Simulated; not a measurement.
# Cl2O4Cu2, r2SCAN +U: a self-consistent calculation at fixed positions

Program: an electronic-structure code (development build), plane waves with its own PAW datasets. The cell is a known structure type with other elements put in, at an estimated volume. It was generated, and needn't be a real material.

## Input

Lengths are in Å, energies in eV and positions fractional. Keys for the starting density, mixing and convergence are left out.

```yaml
crystal:
  lattice:
    - [2.93129678, 2.96027205, 0.0]
    - [2.93129678, -2.96027205, 0.0]
    - [0.0, 0.0, -6.45175104]
  atoms:
    - { symbol: Cl, position: [0.25, 0.75, 0.21] }
    - { symbol: Cl, position: [0.75, 0.25, 0.79] }
    - { symbol: O, position: [0.47, 0.97, 0.34] }
    - { symbol: O, position: [0.03, 0.53, 0.34] }
    - { symbol: O, position: [0.97, 0.47, 0.66] }
    - { symbol: O, position: [0.53, 0.03, 0.66] }
    - { symbol: Cu, position: [0.25, 0.75, 0.88] }
    - { symbol: Cu, position: [0.75, 0.25, 0.12] }
kpoints:
  mp_grid: { grid: [4, 4, 3], shift: [0.0, 0.0, 0.5] }
magnetization:
  spin_polarized: false
scf:
  occupations: { method: fermi_dirac }
hamiltonian:
  pseudopotentials: { kind: paw }
  xc: r2scan
  hubbard:
    projectors: all-electron-ortho-atomic
    sites: [{ species: Cu, l: d, u_eff: 2.96 }]
basis:
  ecutwfc: 500
```

## Result

- Free energy: -17688.2498 eV per cell, -2211.0312 eV per atom (its zero depends on the PAW datasets)
- Energy extrapolated to zero smearing: -17688.2494 eV per cell
- Valence electrons: 76
- k-points at the start of the run: 14
- Spin: not polarised

Electrons near each atom are the smooth valence density's integral over a sphere (radii in Å: Cl 1.28, O 0.95, Cu 1.40). The spheres may overlap, only waves up to 11 Å⁻¹ are summed, and the values aren't ionic charges.

| Atom | Electrons |
|---|---|
| Cl 1 | 7.79 |
| Cl 2 | 7.79 |
| O 3 | 5.79 |
| O 4 | 5.79 |
| O 5 | 5.79 |
| O 6 | 5.79 |
| Cu 7 | 18.45 |
| Cu 8 | 18.45 |

Eigenvalues of the Hubbard occupation matrices (for one spin):

- Cu 7 3d: 0.96 0.97 0.99 1.00 1.00
- Cu 8 3d: 0.96 0.97 0.99 1.00 1.00

Long-wave Fourier components of the smooth valence density, as its integral over the cell times exp(-iG·r), in electrons:

| h k l | d, Å | Re | Im |
|---|---|---|---|
| 0 0 1 | 6.452 | 16.6 | 0.00 |
| 0 1 1 | 3.500 | -10.5 | 0.00 |
| 0 1 -1 | 3.500 | 10.5 | 0.00 |
| 1 0 1 | 3.500 | 10.5 | 0.00 |
| 1 0 -1 | 3.500 | -10.5 | 0.00 |
| 0 0 2 | 3.226 | -12.0 | 0.00 |
| 1 -1 0 | 2.960 | -52.3 | 0.00 |
| 1 1 0 | 2.931 | 18.9 | 0.00 |
| 1 -1 1 | 2.691 | -13.2 | 0.00 |
| 1 -1 -1 | 2.691 | -13.2 | 0.00 |
| 1 1 1 | 2.669 | 30.1 | 0.00 |
| 1 1 -1 | 2.669 | 30.1 | 0.00 |
| 0 1 2 | 2.551 | -26.9 | 0.00 |
| 0 1 -2 | 2.551 | 26.9 | 0.00 |

This state isn't known to be the ground state.
